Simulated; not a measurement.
# Br4Zn8N4, revPBE: a self-consistent calculation at fixed positions

Program: an electronic-structure code (development build), plane waves with its own PAW datasets. The cell is strained, with displaced atoms. It was generated, and needn't be a real material.

## Input

Lengths are in Å, energies in eV and positions fractional. Keys for the starting density, mixing and convergence are left out.

```yaml
crystal:
  lattice:
    - [6.195342, 0.158919, 0.158106]
    - [0.195393, 7.661084, 0.146797]
    - [0.154853, 0.116938, 5.919684]
  atoms:
    - { symbol: Br, position: [0.417823, 0.378983, 0.376261] }
    - { symbol: Br, position: [0.57373, 0.620624, 0.875707] }
    - { symbol: Br, position: [0.077523, 0.878291, 0.873154] }
    - { symbol: Br, position: [0.919763, 0.115852, 0.374222] }
    - { symbol: Zn, position: [0.63384, 0.684545, 0.349849] }
    - { symbol: Zn, position: [0.374567, 0.31787, 0.845427] }
    - { symbol: Zn, position: [0.868607, 0.18174, 0.838947] }
    - { symbol: Zn, position: [0.135421, 0.822514, 0.348943] }
    - { symbol: Zn, position: [0.482338, 0.96818, 0.655755] }
    - { symbol: Zn, position: [0.523152, 0.033458, 0.155623] }
    - { symbol: Zn, position: [0.017473, 0.468846, 0.154426] }
    - { symbol: Zn, position: [0.977316, 0.532985, 0.660467] }
    - { symbol: "N", position: [0.429023, 0.875937, 0.373956] }
    - { symbol: "N", position: [0.566422, 0.12006, 0.870905] }
    - { symbol: "N", position: [0.06813, 0.375845, 0.875768] }
    - { symbol: "N", position: [0.928953, 0.623488, 0.371892] }
kpoints:
  mp_grid: { grid: [3, 3, 3], shift: [0.0, 0.5, 0.0] }
magnetization:
  spin_polarized: false
scf:
  occupations: { method: fermi_dirac, width: 0.1345 }
  lower_state_search: "off"
hamiltonian:
  pseudopotentials: { kind: paw }
  xc: revpbe
basis:
  ecutwfc: 420
```

## Result

- Free energy: -39279.2305 eV per cell, -2454.9519 eV per atom (its zero depends on the PAW datasets)
- Energy extrapolated to zero smearing: -39279.2304 eV per cell
- Valence electrons: 144
- k-points at the start of the run: 14
- Spin: not polarised

Electrons near each atom are the smooth valence density's integral over a sphere (radii in Å: Br 1.40, Zn 1.40, N 1.02). The spheres may overlap, only waves up to 11 Å⁻¹ are summed, and the values aren't ionic charges.

| Atom | Electrons |
|---|---|
| Br 1 | 6.10 |
| Br 2 | 6.11 |
| Br 3 | 6.12 |
| Br 4 | 6.13 |
| Zn 5 | 11.71 |
| Zn 6 | 11.67 |
| Zn 7 | 11.46 |
| Zn 8 | 11.52 |
| Zn 9 | 11.70 |
| Zn 10 | 11.97 |
| Zn 11 | 11.92 |
| Zn 12 | 11.92 |
| N 13 | 5.05 |
| N 14 | 5.06 |
| N 15 | 5.04 |
| N 16 | 5.03 |

Long-wave Fourier components of the smooth valence density, as its integral over the cell times exp(-iG·r), in electrons:

| h k l | d, Å | Re | Im |
|---|---|---|---|
| 0 1 0 | 7.649 | 0.62 | 0.18 |
| 1 0 0 | 6.183 | -0.41 | 0.69 |
| 0 0 1 | 5.911 | -0.48 | 0.79 |
| 1 1 0 | 4.930 | -26.6 | 0.15 |
| 0 1 1 | 4.763 | 21.9 | -24.7 |
| 1 -1 0 | 4.696 | -26.6 | -0.38 |
| 0 1 -1 | 4.596 | -23.4 | -23.9 |
| 1 0 1 | 4.384 | -0.25 | -0.17 |
| 1 0 -1 | 4.169 | 0.44 | 0.00 |
| 1 1 1 | 3.911 | -5.69 | 9.25 |
| 0 2 0 | 3.825 | 11.5 | 0.18 |
| 1 -1 1 | 3.705 | -5.58 | 7.85 |
| 1 1 -1 | 3.672 | 4.89 | 8.49 |
| 1 -1 -1 | 3.650 | 4.46 | 8.42 |

This state isn't known to be the ground state.
